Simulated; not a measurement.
# Pt8Ca4, a composed functional: a self-consistent calculation at fixed positions

Program: an electronic-structure code (development build), plane waves with its own PAW datasets. The cell is a slab in vacuum. It was generated, and needn't be a real material.

## Input

Lengths are in Å, energies in eV and positions fractional. Keys for the starting density, mixing and convergence are left out.

```yaml
crystal:
  lattice:
    - [4.141435, 0.0, 0.0]
    - [2.054914, -5.345058, 0.0]
    - [0.0, 0.0, 30.60662971]
  atoms:
    - { symbol: Pt, position: [0.611928, 0.711307, 0.34473116] }
    - { symbol: Pt, position: [0.526062, 0.013287, 0.47121307] }
    - { symbol: Pt, position: [0.371541, 0.314412, 0.59337863] }
    - { symbol: Pt, position: [0.201639, 0.602788, 0.72228239] }
    - { symbol: Pt, position: [0.212378, 0.555438, 0.27771761] }
    - { symbol: Pt, position: [0.07803, 0.823479, 0.40512547] }
    - { symbol: Pt, position: [0.92905, 0.178027, 0.53260702] }
    - { symbol: Pt, position: [0.783524, 0.440668, 0.66019598] }
    - { symbol: Ca, position: [0.915868, 0.155336, 0.30790101] }
    - { symbol: Ca, position: [0.75611, 0.470512, 0.44034787] }
    - { symbol: Ca, position: [0.677967, 0.714951, 0.56033395] }
    - { symbol: Ca, position: [0.521263, 0.037742, 0.68769564] }
kpoints:
  mp_grid: { grid: [5, 4, 1], shift: [0.5, 0.0, 0.0] }
magnetization:
  spin_polarized: false
scf:
  occupations: { method: fermi_dirac }
  lower_state_search: "off"
hamiltonian:
  pseudopotentials: { kind: paw }
  xc: { exchange: { b88: 0.76, pbe: 0.24 }, correlation: vwn5 }
efield:
  axis: 3
  dipole_correction: true
basis:
  ecutwfc: 420
```

## Result

- Free energy: -108542.0691 eV per cell, -9045.1724 eV per atom (its zero depends on the PAW datasets)
- Energy extrapolated to zero smearing: -108541.9703 eV per cell
- Valence electrons: 184
- k-points at the start of the run: 11
- Spin: not polarised

Electrons near each atom are the smooth valence density's integral over a sphere (radii in Å: Pt 1.40, Ca 1.40). The spheres may overlap, only waves up to 11 Å⁻¹ are summed, and the values aren't ionic charges.

| Atom | Electrons |
|---|---|
| Pt 1 | 16.74 |
| Pt 2 | 16.77 |
| Pt 3 | 16.77 |
| Pt 4 | 16.73 |
| Pt 5 | 16.74 |
| Pt 6 | 16.78 |
| Pt 7 | 16.80 |
| Pt 8 | 16.74 |
| Ca 9 | 8.31 |
| Ca 10 | 8.39 |
| Ca 11 | 8.36 |
| Ca 12 | 8.33 |

Long-wave Fourier components of the smooth valence density, as its integral over the cell times exp(-iG·r), in electrons:

| h k l | d, Å | Re | Im |
|---|---|---|---|
| 0 0 1 | 30.607 | -116 | 0.53 |
| 0 0 2 | 15.303 | -1.20 | -0.66 |
| 0 0 3 | 10.202 | 38.1 | 0.29 |
| 0 0 4 | 7.652 | 5.10 | -0.11 |
| 0 0 5 | 6.121 | -29.4 | 1.22 |
| 0 1 0 | 5.345 | -19.5 | 6.25 |
| 0 1 1 | 5.265 | 19.9 | -5.72 |
| 0 1 -1 | 5.265 | -26.9 | 14.7 |
| 0 0 6 | 5.101 | -2.17 | -3.30 |
| 0 1 2 | 5.046 | -1.29 | -3.43 |
| 0 1 -2 | 5.046 | 75.3 | -36.4 |
| 0 1 3 | 4.735 | 1.41 | 3.67 |
| 0 1 -3 | 4.735 | -67.3 | 32.4 |
| 0 1 4 | 4.382 | -5.53 | -2.32 |

This state isn't known to be the ground state.
